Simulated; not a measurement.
# Pt2Ge2Sm, r2SCAN: a self-consistent calculation at fixed positions

Program: an electronic-structure code (development build), plane waves with its own PAW datasets. The cell is a known structure type with other elements put in, at an estimated volume. It was generated, and needn't be a real material.

## Input

Lengths are in Å, energies in eV and positions fractional. Keys for the starting density, mixing and convergence are left out.

```yaml
crystal:
  lattice:
    - [0.0, 4.229001, 0.0]
    - [4.229001, 0.0, 0.0]
    - [2.1145, 2.1145, -5.314437]
  atoms:
    - { symbol: Pt, position: [0.75, 0.25, 0.5] }
    - { symbol: Pt, position: [0.25, 0.75, 0.5] }
    - { symbol: Ge, position: [0.375, 0.375, 0.25] }
    - { symbol: Ge, position: [0.625, 0.625, 0.75] }
    - { symbol: Sm, position: [0.0, 0.0, 0.0] }
kpoints:
  mp_grid: { grid: [5, 5, 4], shift: [0.0, 0.0, 0.0] }
magnetization:
  spin_polarized: false
scf:
  occupations: { method: tetrahedron }
hamiltonian:
  pseudopotentials: { kind: paw }
  xc: r2scan
basis:
  ecutwfc: 500
```

## Result

- Free energy: -41936.6719 eV per cell, -8387.3344 eV per atom (its zero depends on the PAW datasets)
- Valence electrons: 80
- k-points at the start of the run: 33
- Spin: not polarised

Electrons near each atom are the smooth valence density's integral over a sphere (radii in Å: Pt 1.40, Ge 1.40, Sm 1.40). The spheres may overlap, only waves up to 11 Å⁻¹ are summed, and the values aren't ionic charges.

| Atom | Electrons |
|---|---|
| Pt 1 | 17.19 |
| Pt 2 | 17.19 |
| Ge 3 | 13.35 |
| Ge 4 | 13.35 |
| Sm 5 | 13.60 |

Long-wave Fourier components of the smooth valence density, as the integral over the cell of the density times exp(-iG·r), in electrons:

| h k l | d, Å | Re | Im |
|---|---|---|---|
| 0 0 1 | 5.314 | -17.7 | 0.00 |
| 1 0 0 | 3.929 | -4.83 | 0.00 |
| 0 1 0 | 3.929 | -4.83 | 0.00 |
| 0 1 1 | 3.929 | -4.83 | 0.00 |
| 1 0 1 | 3.929 | -4.83 | 0.00 |
| 1 1 1 | 2.990 | 6.13 | 0.00 |
| 1 -1 0 | 2.990 | 6.14 | 0.00 |
| 1 0 -1 | 2.716 | 20.7 | 0.00 |
| 0 1 2 | 2.716 | 20.7 | 0.00 |
| 0 1 -1 | 2.716 | 20.7 | 0.00 |
| 1 0 2 | 2.716 | 20.7 | 0.00 |
| 0 0 2 | 2.657 | 8.69 | 0.00 |
| 1 -1 -1 | 2.606 | 26.3 | 0.00 |
| 1 1 0 | 2.606 | 26.3 | 0.00 |

This state isn't known to be the ground state. Spin polarisation was switched off, and a magnetic state may lie much lower.
